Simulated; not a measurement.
# Tl3Sm3Mg2, r2SCAN: a self-consistent calculation at fixed positions

Program: an electronic-structure code (development build), plane waves with its own PAW datasets. The cell is a crystal's, with a point defect. It was generated, and needn't be a real material.

## Input

Lengths are in Å, energies in eV and positions fractional. Keys for the starting density, mixing and convergence are left out.

```yaml
crystal:
  lattice:
    - [3.913201, 6.796212, 0.006884]
    - [-3.873652, 6.773378, 0.019764]
    - [-0.007893, 0.009428, 4.751266]
  atoms:
    - { symbol: Tl, position: [0.357286, 0.290304, 0.445567] }
    - { symbol: Tl, position: [0.671149, 0.669193, 0.528883] }
    - { symbol: Tl, position: [0.990059, 0.996918, 0.016333] }
    - { symbol: Sm, position: [0.5522, 0.433055, 0.959927] }
    - { symbol: Sm, position: [0.456258, 0.978671, 0.039081] }
    - { symbol: Sm, position: [0.989712, 0.574699, 0.950962] }
    - { symbol: Mg, position: [0.216179, 0.773688, 0.515642] }
    - { symbol: Mg, position: [0.728287, 0.010249, 0.534026] }
kpoints:
  mp_grid: { grid: [3, 3, 4], shift: [0.5, 0.5, 0.0] }
magnetization:
  spin_polarized: false
scf:
  occupations: { method: fermi_dirac }
  lower_state_search: standard
hamiltonian:
  pseudopotentials: { kind: paw }
  xc: r2scan
basis:
  ecutwfc: 500
```

## Result

- Free energy: -62989.3893 eV per cell, -7873.6737 eV per atom (its zero depends on the PAW datasets)
- Energy extrapolated to zero smearing: -62989.1057 eV per cell
- Valence electrons: 107
- k-points at the start of the run: 19
- Spin: not polarised

Electrons near each atom are the smooth valence density's integral over a sphere (radii in Å: Tl 1.40, Sm 1.40, Mg 1.40). The spheres may overlap, only waves up to 11 Å⁻¹ are summed, and the values aren't ionic charges.

| Atom | Electrons |
|---|---|
| Tl 1 | 11.49 |
| Tl 2 | 11.49 |
| Tl 3 | 11.36 |
| Sm 4 | 13.62 |
| Sm 5 | 13.70 |
| Sm 6 | 13.62 |
| Mg 7 | 8.82 |
| Mg 8 | 8.98 |

Long-wave Fourier components of the smooth valence density, as its integral over the cell times exp(-iG·r), in electrons:

| h k l | d, Å | Re | Im |
|---|---|---|---|
| 1 1 0 | 6.785 | -4.80 | 11.3 |
| 1 0 0 | 6.771 | -13.1 | 3.57 |
| 0 1 0 | 6.737 | 2.24 | 9.99 |
| 0 0 1 | 4.751 | 8.82 | 3.76 |
| 2 1 0 | 3.921 | 8.81 | 3.87 |
| 1 2 0 | 3.901 | 14.7 | 0.48 |
| 1 1 1 | 3.899 | 2.04 | -3.12 |
| 1 -1 0 | 3.893 | 4.86 | -12.5 |
| 0 1 1 | 3.892 | -7.03 | -11.9 |
| 1 0 -1 | 3.891 | 14.0 | -2.71 |
| 1 0 1 | 3.888 | 1.38 | 3.96 |
| 1 1 -1 | 3.885 | 3.05 | -8.61 |
| 0 1 -1 | 3.874 | 2.90 | 2.28 |
| 2 2 0 | 3.392 | 24.8 | 2.45 |

This state isn't known to be the ground state.
